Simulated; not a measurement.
# Lu2Se4Al2, PBE: a self-consistent calculation at fixed positions

Program: an electronic-structure code (development build), plane waves with its own PAW datasets. The cell is a known structure type with other elements put in, at an estimated volume. It was generated, and needn't be a real material.

## Input

Lengths are in Å, energies in eV and positions fractional. Keys for the starting density, mixing and convergence are left out.

```yaml
crystal:
  lattice:
    - [0.0, 6.009822, 0.0]
    - [6.009822, 0.0, 0.0]
    - [3.004911, 3.004911, -5.423572]
  atoms:
    - { symbol: Lu, position: [0.0, 0.0, 0.0] }
    - { symbol: Lu, position: [0.75, 0.25, 0.5] }
    - { symbol: Se, position: [0.375, 0.395, 0.75] }
    - { symbol: Se, position: [0.605, 0.125, 0.25] }
    - { symbol: Se, position: [0.875, 0.855, 0.75] }
    - { symbol: Se, position: [0.145, 0.625, 0.25] }
    - { symbol: Al, position: [0.5, 0.5, 0.0] }
    - { symbol: Al, position: [0.25, 0.75, 0.5] }
kpoints:
  mp_grid: { grid: [4, 4, 4], shift: [0.0, 0.0, 0.5] }
magnetization:
  spin_polarized: false
scf:
  occupations: { method: fermi_dirac, width: 0.0114 }
  lower_state_search: "off"
hamiltonian:
  pseudopotentials: { kind: paw }
  xc: pbe
basis:
  ecutwfc: 420
```

## Result

- Free energy: -52420.5272 eV per cell, -6552.5659 eV per atom (its zero depends on the PAW datasets)
- Energy extrapolated to zero smearing: -52420.5238 eV per cell
- Valence electrons: 120
- k-points at the start of the run: 11
- Spin: not polarised

Electrons near each atom are the smooth valence density's integral over a sphere (radii in Å: Lu 1.40, Se 1.40, Al 1.40). The spheres may overlap, only waves up to 11 Å⁻¹ are summed, and the values aren't ionic charges.

| Atom | Electrons |
|---|---|
| Lu 1 | 23.11 |
| Lu 2 | 23.11 |
| Se 3 | 15.32 |
| Se 4 | 15.32 |
| Se 5 | 15.32 |
| Se 6 | 15.32 |
| Al 7 | 2.18 |
| Al 8 | 2.18 |

Long-wave Fourier components of the smooth valence density, as its integral over the cell times exp(-iG·r), in electrons:

| h k l | d, Å | Re | Im |
|---|---|---|---|
| 0 1 0 | 5.257 | 17.4 | -17.4 |
| 0 1 1 | 5.257 | 17.4 | 17.4 |
| 1 0 0 | 5.257 | 17.4 | 17.4 |
| 1 0 1 | 5.257 | 17.4 | -17.4 |
| 1 1 0 | 3.345 | 37.8 | 46.2 |
| 1 1 2 | 3.345 | 37.8 | -46.2 |
| 1 -1 1 | 3.345 | 37.8 | 46.2 |
| 1 -1 -1 | 3.345 | 37.8 | -46.2 |
| 0 1 2 | 3.098 | 19.0 | -19.0 |
| 0 1 -1 | 3.098 | 19.0 | 19.0 |
| 1 0 2 | 3.098 | 19.0 | 19.0 |
| 1 0 -1 | 3.098 | 19.0 | -19.0 |
| 0 2 1 | 3.005 | -7.72 | 0.00 |
| 2 0 1 | 3.005 | -7.72 | 0.00 |

This state isn't known to be the ground state.
